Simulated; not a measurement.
# Cl2Al2Sr, LDA: a self-consistent calculation at fixed positions

Program: an electronic-structure code (development build), plane waves with its own PAW datasets. The cell is a known structure type with other elements put in, at an estimated volume. It was generated, and needn't be a real material.

## Input

Lengths are in Å, energies in eV and positions fractional. Keys for the starting density, mixing and convergence are left out.

```yaml
crystal:
  lattice:
    - [2.622332, 4.542006, 0.0]
    - [-2.622332, 4.542006, 0.0]
    - [0.0, 0.0, 5.471936]
  atoms:
    - { symbol: Cl, position: [0.3333, 0.3334, 0.0976] }
    - { symbol: Cl, position: [0.6667, 0.6666, 0.9024] }
    - { symbol: Al, position: [0.3333, 0.3334, 0.4589] }
    - { symbol: Al, position: [0.6667, 0.6666, 0.5411] }
    - { symbol: Sr, position: [0.0, 0.0, 0.0] }
kpoints:
  mp_grid: { grid: [4, 4, 4], shift: [0.0, 0.0, 0.0] }
magnetization:
  spin_polarized: false
scf:
  occupations: { method: fermi_dirac }
  lower_state_search: "off"
hamiltonian:
  pseudopotentials: { kind: paw }
  xc: lda
basis:
  ecutwfc: 420
```

## Result

- Free energy: -6561.3120 eV per cell, -1312.2624 eV per atom (its zero depends on the PAW datasets)
- Energy extrapolated to zero smearing: -6561.2780 eV per cell
- Valence electrons: 30
- k-points at the start of the run: 24
- Spin: not polarised

Electrons near each atom are the smooth valence density's integral over a sphere (radii in Å: Cl 1.28, Al 1.40, Sr 1.40). The spheres may overlap, only waves up to 11 Å⁻¹ are summed, and the values aren't ionic charges.

| Atom | Electrons |
|---|---|
| Cl 1 | 6.39 |
| Cl 2 | 6.39 |
| Al 3 | 2.34 |
| Al 4 | 2.34 |
| Sr 5 | 7.96 |

Long-wave Fourier components of the smooth valence density, as its integral over the cell times exp(-iG·r), in electrons:

| h k l | d, Å | Re | Im |
|---|---|---|---|
| 0 0 1 | 5.472 | 12.9 | 0.00 |
| 0 1 1 | 3.495 | -1.76 | 0.00 |
| 0 1 -1 | 3.495 | 7.25 | 0.00 |
| 1 0 1 | 3.495 | -1.76 | 0.00 |
| 1 0 -1 | 3.495 | 7.26 | 0.00 |
| 1 1 1 | 3.495 | 7.26 | 0.00 |
| 1 1 -1 | 3.495 | -1.76 | 0.00 |
| 0 0 2 | 2.736 | 6.91 | 0.00 |
| 1 -1 0 | 2.622 | 9.85 | 0.00 |
| 1 2 0 | 2.622 | 9.85 | 0.00 |
| 2 1 0 | 2.622 | 9.85 | 0.00 |
| 1 -1 1 | 2.365 | 6.93 | 0.00 |
| 1 -1 -1 | 2.365 | 6.93 | 0.00 |
| 1 2 1 | 2.365 | 6.93 | 0.00 |

This state isn't known to be the ground state.
